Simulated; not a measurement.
# Ba8F15N, r2SCAN: a self-consistent calculation at fixed positions

Program: an electronic-structure code (development build), plane waves with its own PAW datasets. The cell is a crystal's, with a point defect. It was generated, and needn't be a real material.

## Input

Lengths are in Å, energies in eV and positions fractional. Keys for the starting density, mixing and convergence are left out.

```yaml
crystal:
  lattice:
    - [0.0, 6.1630491, 6.1630491]
    - [6.1630491, 0.0, 6.1630491]
    - [6.1630491, 6.1630491, 0.0]
  atoms:
    - { symbol: Ba, position: [0.005529298, 0.005529298, 0.005529298] }
    - { symbol: Ba, position: [0.005529298, 0.005529298, 0.483412107] }
    - { symbol: Ba, position: [0.005529298, 0.483412107, 0.005529298] }
    - { symbol: Ba, position: [0.0, 0.5, 0.5] }
    - { symbol: Ba, position: [0.483412107, 0.005529298, 0.005529298] }
    - { symbol: Ba, position: [0.5, 0.0, 0.5] }
    - { symbol: Ba, position: [0.5, 0.5, 0.0] }
    - { symbol: Ba, position: [0.5, 0.5, 0.5] }
    - { symbol: F, position: [0.125, 0.125, 0.125] }
    - { symbol: F, position: [0.125, 0.125, 0.625] }
    - { symbol: F, position: [0.125, 0.625, 0.125] }
    - { symbol: F, position: [0.125, 0.625, 0.625] }
    - { symbol: F, position: [0.625, 0.125, 0.125] }
    - { symbol: F, position: [0.625, 0.125, 0.625] }
    - { symbol: F, position: [0.625, 0.625, 0.125] }
    - { symbol: F, position: [0.625, 0.625, 0.625] }
    - { symbol: F, position: [0.375, 0.375, 0.375] }
    - { symbol: F, position: [0.375, 0.375, 0.875] }
    - { symbol: F, position: [0.375, 0.875, 0.375] }
    - { symbol: F, position: [0.375, 0.875, 0.875] }
    - { symbol: F, position: [0.875, 0.375, 0.375] }
    - { symbol: F, position: [0.875, 0.375, 0.875] }
    - { symbol: F, position: [0.875, 0.875, 0.375] }
    - { symbol: "N", position: [0.875, 0.875, 0.875], spin: 2.0 }
kpoints:
  mp_grid: { grid: [3, 3, 3], shift: [0.0, 0.0, 0.0] }
magnetization:
  spin_polarized: true
scf:
  occupations: { method: fermi_dirac }
hamiltonian:
  pseudopotentials: { kind: paw }
  xc: r2scan
basis:
  ecutwfc: 500
```

## Result

- Free energy: -60294.9328 eV per cell, -2512.2889 eV per atom (its zero depends on the PAW datasets)
- Energy extrapolated to zero smearing: -60294.9321 eV per cell
- Valence electrons: 190
- k-points at the start of the run: 14 (the crystal's symmetry wasn't imposed)
- Spin: collinear
- Total spin moment of the cell: about 2.0 μB

Electrons near each atom are the smooth valence density's integral over a sphere (radii in Å: Ba 1.40, F 0.96, N 1.02). The spheres may overlap, only waves up to 11 Å⁻¹ are summed, and the values aren't ionic charges. The spin moments are the program's own, from other spheres that don't overlap.

| Atom | Electrons | Spin moment, μB |
|---|---|---|
| Ba 1 | 7.38 | 0.01 |
| Ba 2 | 7.38 | 0.01 |
| Ba 3 | 7.38 | 0.01 |
| Ba 4 | 7.36 | 0.00 |
| Ba 5 | 7.38 | 0.01 |
| Ba 6 | 7.36 | 0.00 |
| Ba 7 | 7.36 | 0.00 |
| Ba 8 | 7.36 | 0.00 |
| F 9 | 6.77 | 0.01 |
| F 10 | 6.73 | 0.01 |
| F 11 | 6.73 | 0.01 |
| F 12 | 6.73 | 0.00 |
| F 13 | 6.73 | 0.00 |
| F 14 | 6.73 | 0.01 |
| F 15 | 6.73 | 0.01 |
| F 16 | 6.74 | 0.00 |
| F 17 | 6.74 | 0.00 |
| F 18 | 6.74 | 0.00 |
| F 19 | 6.74 | 0.00 |
| F 20 | 6.74 | 0.00 |
| F 21 | 6.74 | 0.00 |
| F 22 | 6.74 | 0.00 |
| F 23 | 6.74 | 0.00 |
| N 24 | 4.40 | 1.70 |

Long-wave Fourier components of the smooth valence density, as its integral over the cell times exp(-iG·r), in electrons:

| h k l | d, Å | Re | Im |
|---|---|---|---|
| 0 1 0 | 7.117 | -1.45 | -3.04 |
| 1 0 0 | 7.117 | -1.45 | -3.04 |
| 0 0 1 | 7.117 | -1.45 | -3.04 |
| 1 1 1 | 7.117 | 1.45 | -3.04 |
| 0 1 1 | 6.163 | 0.00 | -4.11 |
| 1 0 1 | 6.163 | 0.00 | -4.01 |
| 1 1 0 | 6.163 | 0.00 | -4.01 |
| 0 1 -1 | 4.358 | -1.98 | 0.00 |
| 1 0 -1 | 4.358 | -2.11 | 0.00 |
| 1 1 2 | 4.358 | 2.11 | 0.00 |
| 1 2 1 | 4.358 | 2.11 | 0.00 |
| 1 -1 0 | 4.358 | -2.11 | 0.00 |
| 2 1 1 | 4.358 | 1.98 | 0.00 |
| 0 2 1 | 3.716 | 1.53 | -1.97 |

This state isn't known to be the ground state.
